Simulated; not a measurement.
# MoB2, PBE: a self-consistent calculation at fixed positions

Program: an electronic-structure code (development build), plane waves with its own PAW datasets. The cell is strained, with displaced atoms. It was generated, and needn't be a real material.

## Input

Lengths are in Å, energies in eV and positions fractional. Keys for the starting density, mixing and convergence are left out.

```yaml
crystal:
  lattice:
    - [1.480785, 2.612646, 0.001432]
    - [-1.523144, 2.637102, -0.025412]
    - [0.026986, -0.013918, 3.03312]
  atoms:
    - { symbol: Mo, position: [0.971691, 0.061838, 0.982246], spin: 2, spin_axis: [1.0, 0.0, 0.0] }
    - { symbol: B, position: [0.305744, 0.305058, 0.491745] }
    - { symbol: B, position: [0.672283, 0.679822, 0.435814] }
kpoints:
  mp_grid: { grid: [7, 7, 6], shift: [0.0, 0.0, 0.5] }
magnetization:
  noncollinear: true
  spin_orbit: false
  spin_spiral: { q: [0.0, 0.0, 0.0] }
scf:
  occupations: { method: gaussian, width: 0.0705 }
hamiltonian:
  pseudopotentials: { kind: paw }
  xc: pbe
basis:
  ecutwfc: 420
```

## Result

- Free energy: -5267.8651 eV per cell, -1755.9550 eV per atom (its zero depends on the PAW datasets)
- Energy extrapolated to zero smearing: -5267.8637 eV per cell
- Valence electrons: 20
- k-points at the start of the run: 147
- Spin: spinor wavefunctions, with every site's spin moment under 0.01 μB

Electrons near each atom are the smooth valence density's integral over a sphere (radii in Å: Mo 1.40, B 1.15). The spheres may overlap, only waves up to 11 Å⁻¹ are summed, and the values aren't ionic charges.

| Atom | Electrons |
|---|---|
| Mo 1 | 13.49 |
| B 2 | 3.80 |
| B 3 | 3.78 |

Long-wave Fourier components of the smooth valence density, as the integral over the cell of the density times exp(-iG·r), in electrons:

| h k l | d, Å | Re | Im |
|---|---|---|---|
| 0 0 1 | 3.033 | 5.03 | 0.21 |
| 0 1 0 | 2.625 | 5.26 | -2.61 |
| 1 1 0 | 2.624 | 4.88 | -1.63 |
| 1 0 0 | 2.589 | 5.52 | 1.10 |
| 0 1 -1 | 2.005 | 4.03 | -2.12 |
| 1 1 -1 | 1.993 | 5.07 | -1.47 |
| 1 0 1 | 1.980 | 4.65 | 1.39 |
| 1 1 1 | 1.976 | 4.83 | -0.21 |
| 0 1 1 | 1.966 | 4.55 | -0.97 |
| 1 0 -1 | 1.958 | 4.35 | 0.24 |
| 1 2 0 | 1.522 | 2.03 | -1.20 |
| 0 0 2 | 1.516 | 2.31 | 0.60 |
| 1 -1 0 | 1.502 | 1.89 | 1.12 |
| 2 1 0 | 1.501 | 2.31 | -0.02 |

This state isn't known to be the ground state.
